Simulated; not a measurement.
# Ni2Te2, PBE: a self-consistent calculation at fixed positions

Program: an electronic-structure code (development build), plane waves with its own PAW datasets. The cell is a known structure type with other elements put in, at an estimated volume. It was generated, and needn't be a real material.

## Input

Lengths are in Å, energies in eV and positions fractional. Keys for the starting density, mixing and convergence are left out.

```yaml
crystal:
  lattice:
    - [5.57723146, 2.78861573, 2.78861573]
    - [2.78861573, 5.57723146, 2.78861573]
    - [2.78861573, 2.78861573, 5.57723146]
  atoms:
    - { symbol: Ni, position: [0.0, 0.0, 0.0], spin: 2.0 }
    - { symbol: Ni, position: [0.5, 0.5, 0.5], spin: -2.0 }
    - { symbol: Te, position: [0.25, 0.25, 0.25] }
    - { symbol: Te, position: [0.75, 0.75, 0.75] }
kpoints:
  mp_grid: { grid: [5, 5, 5], shift: [0.5, 0.5, 0.5] }
magnetization:
  spin_polarized: true
scf:
  occupations: { method: fermi_dirac, width: 0.0958 }
hamiltonian:
  pseudopotentials: { kind: paw }
  xc: pbe
basis:
  ecutwfc: 420
```

## Result

- Free energy: -25639.1844 eV per cell, -6409.7961 eV per atom (its zero depends on the PAW datasets)
- Energy extrapolated to zero smearing: -25639.1284 eV per cell
- Valence electrons: 68
- k-points at the start of the run: 19
- Spin: collinear
- Total spin moment of the cell: about 0.0 μB

Electrons near each atom are the smooth valence density's integral over a sphere (radii in Å: Ni 1.38, Te 1.40). The spheres may overlap, only waves up to 11 Å⁻¹ are summed, and the values aren't ionic charges. The spin moments are the program's own, from other spheres that don't overlap.

| Atom | Electrons | Spin moment, μB |
|---|---|---|
| Ni 1 | 17.28 | 0.25 |
| Ni 2 | 17.28 | -0.25 |
| Te 3 | 14.00 | 0.00 |
| Te 4 | 14.00 | 0.00 |

Long-wave Fourier components of the smooth valence density, as the integral over the cell of the density times exp(-iG·r), in electrons:

| h k l | d, Å | Re | Im |
|---|---|---|---|
| 0 1 1 | 3.220 | 8.26 | 0.00 |
| 1 0 1 | 3.220 | 8.26 | 0.00 |
| 1 1 0 | 3.220 | 8.26 | 0.00 |
| 2 2 2 | 3.220 | 8.26 | 0.00 |
| 1 1 2 | 2.789 | 43.6 | 0.00 |
| 1 2 1 | 2.789 | 43.6 | 0.00 |
| 2 1 1 | 2.789 | 43.6 | 0.00 |
| 0 1 -1 | 1.972 | 32.5 | 0.00 |
| 1 0 -1 | 1.972 | 32.5 | 0.00 |
| 1 -1 0 | 1.972 | 32.5 | 0.00 |
| 2 3 3 | 1.972 | 32.5 | 0.00 |
| 3 2 3 | 1.972 | 32.5 | 0.00 |
| 3 3 2 | 1.972 | 32.5 | 0.00 |
| 0 0 2 | 1.682 | 8.61 | 0.00 |

This state isn't known to be the ground state.
